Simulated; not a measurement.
# Sn2Lu2Ag2, LDA with spin-orbit coupling: a self-consistent calculation at fixed positions

Program: an electronic-structure code (development build), plane waves with its own PAW datasets. The cell matches entry 7209347 of the Crystallography Open Database, at 0.975 times its volume per atom.

## Input

Lengths are in Å, energies in eV and positions fractional. Keys for the starting density, mixing and convergence are left out.

```yaml
crystal:
  lattice:
    - [4.595828, 0.0, 0.0]
    - [-2.297914, 3.980106, 0.0]
    - [0.0, 0.0, 7.170879]
  atoms:
    - { symbol: Sn, position: [0.3333, 0.6667, 0.279] }
    - { symbol: Sn, position: [0.6666, 0.3333, 0.779] }
    - { symbol: Lu, position: [0.0, 0.0, 0.0] }
    - { symbol: Lu, position: [0.0, 0.0, 0.5] }
    - { symbol: Ag, position: [0.3333, 0.6667, 0.685] }
    - { symbol: Ag, position: [0.6666, 0.3333, 0.185] }
kpoints:
  mp_grid: { grid: [5, 5, 3], shift: [0.0, 0.0, 0.0] }
magnetization:
  noncollinear: true
  spin_orbit: true
scf:
  occupations: { method: fermi_dirac }
hamiltonian:
  pseudopotentials: { kind: paw_fr }
  xc: lda
basis:
  ecutwfc: 420
```

## Result

- Free energy: -55706.2644 eV per cell, -9284.3774 eV per atom (its zero depends on the PAW datasets)
- Energy extrapolated to zero smearing: -55706.2493 eV per cell
- Valence electrons: 116
- k-points at the start of the run: 24
- Spin: spinor wavefunctions, with every site's spin moment under 0.01 μB

Electrons near each atom are the smooth valence density's integral over a sphere (radii in Å: Sn 1.40, Lu 1.40, Ag 1.40). The spheres may overlap, only waves up to 11 Å⁻¹ are summed, and the values aren't ionic charges.

| Atom | Electrons |
|---|---|
| Sn 1 | 12.49 |
| Sn 2 | 12.49 |
| Lu 3 | 22.87 |
| Lu 4 | 22.87 |
| Ag 5 | 18.28 |
| Ag 6 | 18.28 |

Long-wave Fourier components of the smooth valence density, as its integral over the cell times exp(-iG·r), in electrons:

| h k l | d, Å | Re | Im |
|---|---|---|---|
| 0 1 0 | 3.980 | 14.4 | 0.00 |
| 1 0 0 | 3.980 | 14.4 | -0.01 |
| 1 -1 0 | 3.980 | 14.4 | -0.01 |
| 0 0 2 | 3.585 | 0.71 | -13.9 |
| 0 1 1 | 3.480 | -6.39 | -12.5 |
| 0 1 -1 | 3.480 | 6.39 | -12.5 |
| 1 0 1 | 3.480 | 6.39 | 12.5 |
| 1 0 -1 | 3.480 | -6.39 | 12.5 |
| 1 -1 1 | 3.480 | -6.39 | -12.5 |
| 1 -1 -1 | 3.480 | 6.39 | -12.5 |
| 0 1 2 | 2.664 | 46.4 | 5.70 |
| 0 1 -2 | 2.664 | 46.4 | -5.70 |
| 1 0 2 | 2.664 | 46.4 | 5.71 |
| 1 0 -2 | 2.664 | 46.4 | -5.70 |

This state isn't known to be the ground state.
